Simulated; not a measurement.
# Sb2Ni4Mg2Cl2N2Zr2, r2SCAN: a self-consistent calculation at fixed positions

Program: an electronic-structure code (development build), plane waves with its own PAW datasets. The cell is a stack of two films. It was generated, and needn't be a real material.

## Input

Lengths are in Å, energies in eV and positions fractional. Keys for the starting density, mixing and convergence are left out.

```yaml
crystal:
  lattice:
    - [3.973083, -0.03168, -0.026742]
    - [2.013977, -3.369775, -0.076325]
    - [-0.112123, 0.304785, 16.034455]
  atoms:
    - { symbol: Sb, position: [0.696597, 0.379462, 0.032845] }
    - { symbol: Sb, position: [0.332401, 0.137752, 0.277963] }
    - { symbol: Ni, position: [0.632762, 0.436185, 0.22696] }
    - { symbol: Ni, position: [0.286758, 0.13305, 0.470121] }
    - { symbol: Ni, position: [0.367094, 0.040503, 0.091423] }
    - { symbol: Ni, position: [0.972593, 0.786255, 0.334068] }
    - { symbol: Mg, position: [0.978702, 0.824201, 0.159054] }
    - { symbol: Mg, position: [0.65382, 0.402443, 0.407321] }
    - { symbol: Cl, position: [0.559116, 0.365242, 0.705587] }
    - { symbol: Cl, position: [0.778627, 0.72344, 0.549418] }
    - { symbol: "N", position: [0.191023, 0.990863, 0.9141] }
    - { symbol: "N", position: [0.846006, 0.745759, 0.797467] }
    - { symbol: Zr, position: [0.156616, 0.041456, 0.786699] }
    - { symbol: Zr, position: [0.831148, 0.727867, 0.920132] }
kpoints:
  mp_grid: { grid: [5, 5, 2], shift: [0.5, 0.0, 0.5] }
magnetization:
  spin_polarized: false
scf:
  occupations: { method: fermi_dirac, width: 0.1148 }
  lower_state_search: "off"
hamiltonian:
  pseudopotentials: { kind: paw }
  xc: r2scan
basis:
  ecutwfc: 500
```

## Result

- Free energy: -51564.4208 eV per cell, -3683.1729 eV per atom (its zero depends on the PAW datasets)
- Energy extrapolated to zero smearing: -51564.3160 eV per cell
- Valence electrons: 170
- k-points at the start of the run: 25
- Spin: not polarised

Electrons near each atom are the smooth valence density's integral over a sphere (radii in Å: Sb 1.40, Ni 1.38, Mg 1.40, Cl 1.28, N 1.02, Zr 1.40). The spheres may overlap, only waves up to 11 Å⁻¹ are summed, and the values aren't ionic charges.

| Atom | Electrons |
|---|---|
| Sb 1 | 13.61 |
| Sb 2 | 13.69 |
| Ni 3 | 18.18 |
| Ni 4 | 17.61 |
| Ni 5 | 18.06 |
| Ni 6 | 18.08 |
| Mg 7 | 9.51 |
| Mg 8 | 9.35 |
| Cl 9 | 6.40 |
| Cl 10 | 6.27 |
| N 11 | 5.01 |
| N 12 | 5.05 |
| Zr 13 | 10.33 |
| Zr 14 | 10.60 |

Long-wave Fourier components of the smooth valence density, as its integral over the cell times exp(-iG·r), in electrons:

| h k l | d, Å | Re | Im |
|---|---|---|---|
| 0 0 1 | 16.025 | 10.1 | -44.2 |
| 0 0 2 | 8.012 | -8.08 | 13.4 |
| 0 0 3 | 5.342 | -5.74 | -12.1 |
| 0 0 4 | 4.006 | 14.9 | -8.74 |
| 1 1 0 | 3.441 | -8.46 | -11.8 |
| 1 0 0 | 3.394 | -5.87 | 1.92 |
| 1 1 -1 | 3.386 | 1.96 | -4.40 |
| 0 1 0 | 3.352 | 15.9 | -7.50 |
| 1 1 1 | 3.344 | 13.1 | -12.3 |
| 1 0 1 | 3.326 | -1.57 | 17.6 |
| 1 0 -1 | 3.315 | -3.13 | -0.67 |
| 0 1 -1 | 3.306 | 9.24 | 3.74 |
| 0 1 1 | 3.256 | -3.40 | 6.72 |
| 0 0 5 | 3.205 | -15.1 | -9.44 |

This state isn't known to be the ground state.
